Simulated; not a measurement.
# S8B4Ba2, PBE: a self-consistent calculation at fixed positions

Program: an electronic-structure code (development build), plane waves with its own PAW datasets. The cell is disordered. It was generated, and needn't be a real material.

## Input

Lengths are in Å, energies in eV and positions fractional. Keys for the starting density, mixing and convergence are left out.

```yaml
crystal:
  lattice:
    - [6.077939, -0.74566, 1.516162]
    - [-0.738325, 5.954282, 1.318625]
    - [-0.744722, -2.094005, 7.845531]
  atoms:
    - { symbol: S, position: [0.127, 0.973917, 0.040019] }
    - { symbol: S, position: [0.705516, 0.042086, 0.041121] }
    - { symbol: B, position: [0.025343, 0.38645, 0.540736] }
    - { symbol: B, position: [0.649481, 0.816702, 0.288595] }
    - { symbol: B, position: [0.847941, 0.154499, 0.754582] }
    - { symbol: B, position: [0.643751, 0.146708, 0.547807] }
    - { symbol: S, position: [0.244678, 0.197769, 0.705483] }
    - { symbol: S, position: [0.320311, 0.941275, 0.453114] }
    - { symbol: Ba, position: [0.631716, 0.648599, 0.65539] }
    - { symbol: Ba, position: [0.286686, 0.506513, 0.122205] }
    - { symbol: S, position: [0.956603, 0.093006, 0.339665] }
    - { symbol: S, position: [0.831879, 0.451862, 0.959737] }
    - { symbol: S, position: [0.720097, 0.405953, 0.277635] }
    - { symbol: S, position: [0.133751, 0.776346, 0.756182] }
kpoints:
  mp_grid: { grid: [3, 3, 3], shift: [0.5, 0.5, 0.0] }
magnetization:
  spin_polarized: false
scf:
  occupations: { method: fermi_dirac }
  lower_state_search: "off"
hamiltonian:
  pseudopotentials: { kind: paw }
  xc: pbe
basis:
  ecutwfc: 420
```

## Result

- Free energy: -19730.4412 eV per cell, -1409.3172 eV per atom (its zero depends on the PAW datasets)
- Energy extrapolated to zero smearing: -19730.3217 eV per cell
- Valence electrons: 80
- k-points at the start of the run: 14
- Spin: not polarised

Electrons near each atom are the smooth valence density's integral over a sphere (radii in Å: S 1.32, B 1.15, Ba 1.40). The spheres may overlap, only waves up to 11 Å⁻¹ are summed, and the values aren't ionic charges.

| Atom | Electrons |
|---|---|
| S 1 | 5.03 |
| S 2 | 5.01 |
| B 3 | 2.09 |
| B 4 | 2.11 |
| B 5 | 2.16 |
| B 6 | 2.15 |
| S 7 | 5.09 |
| S 8 | 5.03 |
| Ba 9 | 7.35 |
| Ba 10 | 7.31 |
| S 11 | 5.11 |
| S 12 | 5.10 |
| S 13 | 5.04 |
| S 14 | 5.02 |

Long-wave Fourier components of the smooth valence density, as the integral over the cell of the density times exp(-iG·r), in electrons:

| h k l | d, Å | Re | Im |
|---|---|---|---|
| 0 0 1 | 8.030 | 1.02 | 0.41 |
| 1 0 0 | 6.116 | 3.89 | 2.36 |
| 0 1 0 | 6.044 | 2.15 | -2.52 |
| 1 0 1 | 5.323 | 7.15 | 0.50 |
| 0 1 -1 | 4.830 | 0.05 | -0.13 |
| 0 1 1 | 4.828 | -6.96 | -0.55 |
| 1 -1 0 | 4.736 | 0.55 | 0.73 |
| 1 0 -1 | 4.508 | 2.10 | -1.33 |
| 1 -1 1 | 4.339 | 4.13 | 3.12 |
| 0 0 2 | 4.015 | -1.16 | -7.79 |
| 1 1 0 | 3.964 | 6.85 | -8.67 |
| 1 -1 -1 | 3.861 | -6.55 | -0.72 |
| 1 1 1 | 3.721 | 6.21 | 3.14 |
| 1 0 2 | 3.655 | -4.24 | 4.98 |

This state isn't known to be the ground state.
